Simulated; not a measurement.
# S2AlRbSe, r2SCAN: a self-consistent calculation at fixed positions

Program: an electronic-structure code (development build), plane waves with its own PAW datasets. The cell is a crystal's, with a point defect. It was generated, and needn't be a real material.

## Input

Lengths are in Å, energies in eV and positions fractional. Keys for the starting density, mixing and convergence are left out.

```yaml
crystal:
  lattice:
    - [2.077724, 3.662275, 0.009563]
    - [-2.144689, 3.700937, -0.02168]
    - [-2.063537, 1.233357, 7.999045]
  atoms:
    - { symbol: S, position: [0.221525, 0.52114, 0.691744] }
    - { symbol: S, position: [0.740055, 0.490843, 0.2973] }
    - { symbol: Al, position: [0.537693, 0.97075, 0.534581] }
    - { symbol: Rb, position: [0.984784, 0.010896, 0.017271] }
    - { symbol: Se, position: [0.013069, 0.422776, 0.504025] }
kpoints:
  mp_grid: { grid: [5, 5, 3], shift: [0.5, 0.0, 0.0] }
magnetization:
  spin_polarized: false
scf:
  occupations: { method: fermi_dirac }
  lower_state_search: "off"
hamiltonian:
  pseudopotentials: { kind: paw }
  xc: r2scan
basis:
  ecutwfc: 500
```

## Result

- Free energy: -11105.4372 eV per cell, -2221.0874 eV per atom (its zero depends on the PAW datasets)
- Energy extrapolated to zero smearing: -11105.4068 eV per cell
- Valence electrons: 40
- k-points at the start of the run: 38
- Spin: not polarised

Electrons near each atom are the smooth valence density's integral over a sphere (radii in Å: S 1.32, Al 1.40, Rb 1.40, Se 1.40). The spheres may overlap, only waves up to 11 Å⁻¹ are summed, and the values aren't ionic charges.

| Atom | Electrons |
|---|---|
| S 1 | 5.63 |
| S 2 | 5.71 |
| Al 3 | 2.53 |
| Rb 4 | 7.47 |
| Se 5 | 16.37 |

Long-wave Fourier components of the smooth valence density, as its integral over the cell times exp(-iG·r), in electrons:

| h k l | d, Å | Re | Im |
|---|---|---|---|
| 0 0 1 | 8.016 | -13.0 | -0.12 |
| 0 0 2 | 4.008 | 12.8 | -2.72 |
| 0 1 1 | 3.641 | 16.8 | 4.47 |
| 1 1 0 | 3.640 | -6.56 | -4.59 |
| 1 0 0 | 3.599 | 16.7 | -0.24 |
| 0 1 0 | 3.543 | -11.5 | -5.56 |
| 1 1 1 | 3.517 | 10.4 | 3.08 |
| 1 0 -1 | 3.468 | -12.6 | 1.13 |
| 1 1 -1 | 3.144 | 20.4 | 5.62 |
| 0 1 2 | 3.126 | -0.61 | -5.91 |
| 1 0 1 | 3.125 | -1.01 | 1.80 |
| 0 1 -1 | 2.949 | 15.2 | 5.12 |
| 1 1 2 | 2.919 | -3.77 | -3.81 |
| 1 0 -2 | 2.884 | 16.8 | 0.99 |

This state isn't known to be the ground state.
